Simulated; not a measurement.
# Cl6Br2SbI3, PBE: a self-consistent calculation at fixed positions

Program: an electronic-structure code (development build), plane waves with its own PAW datasets. The cell is strained, with displaced atoms. It was generated, and needn't be a real material.

## Input

Lengths are in Å, energies in eV and positions fractional. Keys for the starting density, mixing and convergence are left out.

```yaml
crystal:
  lattice:
    - [7.119626, -0.004407, -0.025535]
    - [1.106931, 7.13544, -0.143184]
    - [0.916806, -0.021742, 7.481273]
  atoms:
    - { symbol: Cl, position: [0.748687, 0.673968, 0.436623] }
    - { symbol: Cl, position: [0.276633, 0.275879, 0.543303] }
    - { symbol: Cl, position: [0.862735, 0.226286, 0.497976] }
    - { symbol: Cl, position: [0.159295, 0.776488, 0.526659] }
    - { symbol: Br, position: [0.496837, 0.25196, 0.915425] }
    - { symbol: Br, position: [0.528568, 0.762821, 0.081328] }
    - { symbol: Sb, position: [0.982079, 0.484104, 0.505372] }
    - { symbol: I, position: [0.694917, 0.245026, 0.156925] }
    - { symbol: I, position: [0.34753, 0.747184, 0.846262] }
    - { symbol: I, position: [0.022385, 0.009028, 0.005782] }
    - { symbol: Cl, position: [0.080914, 0.487014, 0.193219] }
    - { symbol: Cl, position: [0.923553, 0.52371, 0.829741] }
kpoints:
  mp_grid: { grid: [3, 3, 3], shift: [0.5, 0.5, 0.5] }
magnetization:
  spin_polarized: false
scf:
  occupations: { method: fermi_dirac }
  lower_state_search: "off"
hamiltonian:
  pseudopotentials: { kind: paw }
  xc: pbe
basis:
  ecutwfc: 420
```

## Result

- Free energy: -41068.7381 eV per cell, -3422.3948 eV per atom (its zero depends on the PAW datasets)
- Energy extrapolated to zero smearing: -41068.7371 eV per cell
- Valence electrons: 122
- k-points at the start of the run: 14
- Spin: not polarised

Electrons near each atom are the smooth valence density's integral over a sphere (radii in Å: Cl 1.28, Br 1.40, Sb 1.40, I 1.40). The spheres may overlap, only waves up to 11 Å⁻¹ are summed, and the values aren't ionic charges.

| Atom | Electrons |
|---|---|
| Cl 1 | 6.41 |
| Cl 2 | 6.19 |
| Cl 3 | 6.35 |
| Cl 4 | 6.15 |
| Br 5 | 6.05 |
| Br 6 | 6.18 |
| Sb 7 | 13.56 |
| I 8 | 15.04 |
| I 9 | 15.10 |
| I 10 | 15.03 |
| Cl 11 | 6.24 |
| Cl 12 | 6.19 |

Long-wave Fourier components of the smooth valence density, as its integral over the cell times exp(-iG·r), in electrons:

| h k l | d, Å | Re | Im |
|---|---|---|---|
| 0 0 1 | 7.483 | 10.6 | -0.31 |
| 0 1 0 | 7.136 | -11.5 | -2.35 |
| 1 0 0 | 6.985 | 19.7 | 1.36 |
| 1 0 1 | 5.442 | 4.40 | -3.74 |
| 1 1 0 | 5.428 | 14.3 | -8.90 |
| 0 1 -1 | 5.223 | 39.6 | 2.13 |
| 0 1 1 | 5.107 | 6.54 | 1.29 |
| 1 0 -1 | 4.825 | -34.3 | 1.95 |
| 1 -1 0 | 4.646 | -26.6 | 0.22 |
| 1 1 1 | 4.562 | 38.7 | -0.55 |
| 1 1 -1 | 4.242 | 23.4 | -0.16 |
| 1 -1 1 | 4.126 | 5.88 | 2.51 |
| 1 -1 -1 | 3.790 | 6.61 | 2.18 |
| 0 0 2 | 3.741 | 26.8 | -0.93 |

This state isn't known to be the ground state.
